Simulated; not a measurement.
# CuCrS2, ωPBEh: a self-consistent calculation at fixed positions

Program: an electronic-structure code (development build), plane waves with its own PAW datasets. The cell is strained, with displaced atoms. It was generated, and needn't be a real material.

## Input

Lengths are in Å, energies in eV and positions fractional. Keys for the starting density, mixing and convergence are left out.

```yaml
crystal:
  lattice:
    - [3.494824, -0.041509, -0.026454]
    - [-1.78336, 3.082383, 0.002097]
    - [-0.023394, -2.064091, 6.298598]
  atoms:
    - { symbol: Cu, position: [0.143415, 0.29474, 0.444123], spin: 1.0 }
    - { symbol: Cr, position: [0.935153, 0.905757, 0.984787], spin: 3.0 }
    - { symbol: S, position: [0.303671, 0.491762, 0.731861], spin: 0.0 }
    - { symbol: S, position: [0.806616, 0.590812, 0.278643], spin: 0.0 }
kpoints:
  mp_grid: { grid: [6, 6, 3], shift: [0, 0, 0] }
magnetization:
  spin_polarized: true
scf:
  occupations: { method: fermi_dirac, width: 0.0219 }
hamiltonian:
  pseudopotentials: { kind: paw }
  xc: wpbeh
basis:
  ecutwfc: 420
```

## Result

- Free energy: -11808.7968 eV per cell, -2952.1992 eV per atom (its zero depends on the PAW datasets)
- Energy extrapolated to zero smearing: -11808.7963 eV per cell
- Valence electrons: 45
- k-points at the start of the run: 56
- Spin: collinear
- Total spin moment of the cell: about 3.0 μB

Electrons near each atom are the smooth valence density's integral over a sphere (radii in Å: Cu 1.40, Cr 1.40, S 1.32). The spheres may overlap, only waves up to 11 Å⁻¹ are summed, and the values aren't ionic charges. The spin moments are the program's own, from other spheres that don't overlap.

| Atom | Electrons | Spin moment, μB |
|---|---|---|
| Cu 1 | 19.57 | -0.15 |
| Cr 2 | 12.99 | 3.10 |
| S 3 | 5.96 | -0.16 |
| S 4 | 5.58 | -0.11 |

Long-wave Fourier components of the smooth valence density, as the integral over the cell of the density times exp(-iG·r), in electrons:

| h k l | d, Å | Re | Im |
|---|---|---|---|
| 0 0 1 | 6.290 | -5.68 | -4.82 |
| 0 0 2 | 3.145 | 15.3 | 11.8 |
| 1 -1 0 | 3.031 | 19.3 | 10.0 |
| 0 1 -1 | 3.025 | 15.9 | 16.5 |
| 1 0 0 | 2.959 | 17.5 | -7.67 |
| 1 -1 1 | 2.908 | 0.39 | -14.1 |
| 0 1 0 | 2.905 | -1.01 | -7.40 |
| 1 0 -1 | 2.876 | -0.45 | 17.9 |
| 1 -1 -1 | 2.582 | 0.41 | -10.2 |
| 0 1 -2 | 2.577 | 0.23 | -5.00 |
| 1 0 1 | 2.515 | -0.85 | 9.66 |
| 1 0 -2 | 2.370 | 8.08 | -11.4 |
| 0 1 1 | 2.369 | 6.38 | 17.5 |
| 1 -1 2 | 2.369 | 6.75 | 12.9 |

This state isn't known to be the ground state. A hybrid can settle in a wrong state on a partly filled d or f shell, so these values are doubtful.
